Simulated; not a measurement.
# Pd2Cl2AgAlF4, a composed functional: a self-consistent calculation at fixed positions

Program: an electronic-structure code (development build), plane waves with its own PAW datasets. The cell is a stack of two films. It was generated, and needn't be a real material.

## Input

Lengths are in Å, energies in eV and positions fractional. Keys for the starting density, mixing and convergence are left out.

```yaml
crystal:
  lattice:
    - [3.516968, 0.043989, -0.008817]
    - [-0.043989, -3.601127, -0.014201]
    - [-0.034469, 0.055519, 13.385178]
  atoms:
    - { symbol: Pd, position: [0.104159, 0.748846, 0.059222] }
    - { symbol: Pd, position: [0.113398, 0.740577, 0.313422] }
    - { symbol: Cl, position: [0.630056, 0.254181, 0.187908] }
    - { symbol: Cl, position: [0.625363, 0.243475, 0.438222] }
    - { symbol: Ag, position: [0.867523, 0.96955, 0.555451] }
    - { symbol: Al, position: [0.375906, 0.474919, 0.787141] }
    - { symbol: F, position: [0.382991, 0.979876, 0.783353] }
    - { symbol: F, position: [0.900596, 0.465177, 0.777812] }
    - { symbol: F, position: [0.407166, 0.477298, 0.908671] }
    - { symbol: F, position: [0.41266, 0.500609, 0.66414] }
kpoints:
  mp_grid: { grid: [5, 5, 2], shift: [0.0, 0.0, 0.5] }
magnetization:
  spin_polarized: false
scf:
  occupations: { method: fermi_dirac }
  lower_state_search: "off"
hamiltonian:
  pseudopotentials: { kind: paw }
  xc:
    exchange: { pbe: { weight: 1.0, kappa: 0.94, mu: 0.1562 } }
    correlation: lda
basis:
  ecutwfc: 420
```

## Result

- Free energy: -27508.9872 eV per cell, -2750.8987 eV per atom (its zero depends on the PAW datasets)
- Energy extrapolated to zero smearing: -27508.8163 eV per cell
- Valence electrons: 100
- k-points at the start of the run: 25
- Spin: not polarised

Electrons near each atom are the smooth valence density's integral over a sphere (radii in Å: Pd 1.40, Cl 1.28, Ag 1.40, Al 1.40, F 0.96). The spheres may overlap, only waves up to 11 Å⁻¹ are summed, and the values aren't ionic charges.

| Atom | Electrons |
|---|---|
| Pd 1 | 16.72 |
| Pd 2 | 16.81 |
| Cl 3 | 6.08 |
| Cl 4 | 6.45 |
| Ag 5 | 18.11 |
| Al 6 | 6.36 |
| F 7 | 6.86 |
| F 8 | 6.89 |
| F 9 | 6.80 |
| F 10 | 6.81 |

Long-wave Fourier components of the smooth valence density, as its integral over the cell times exp(-iG·r), in electrons:

| h k l | d, Å | Re | Im |
|---|---|---|---|
| 0 0 1 | 13.385 | -6.01 | 1.00 |
| 0 0 2 | 6.692 | -0.91 | -4.22 |
| 0 0 3 | 4.462 | 2.95 | -2.05 |
| 0 1 0 | 3.600 | 0.44 | 18.7 |
| 1 0 0 | 3.516 | 13.4 | -7.35 |
| 0 1 -1 | 3.484 | -25.9 | 9.50 |
| 0 1 1 | 3.470 | -3.24 | 2.53 |
| 1 0 -1 | 3.405 | 1.67 | -3.76 |
| 1 0 1 | 3.396 | -7.86 | -29.2 |
| 0 0 4 | 3.346 | 4.87 | -29.7 |
| 0 1 -2 | 3.181 | 9.38 | 10.9 |
| 0 1 2 | 3.160 | 13.4 | -5.86 |
| 1 0 -2 | 3.119 | -0.22 | 14.1 |
| 1 0 2 | 3.106 | 15.0 | 2.41 |

This state isn't known to be the ground state.
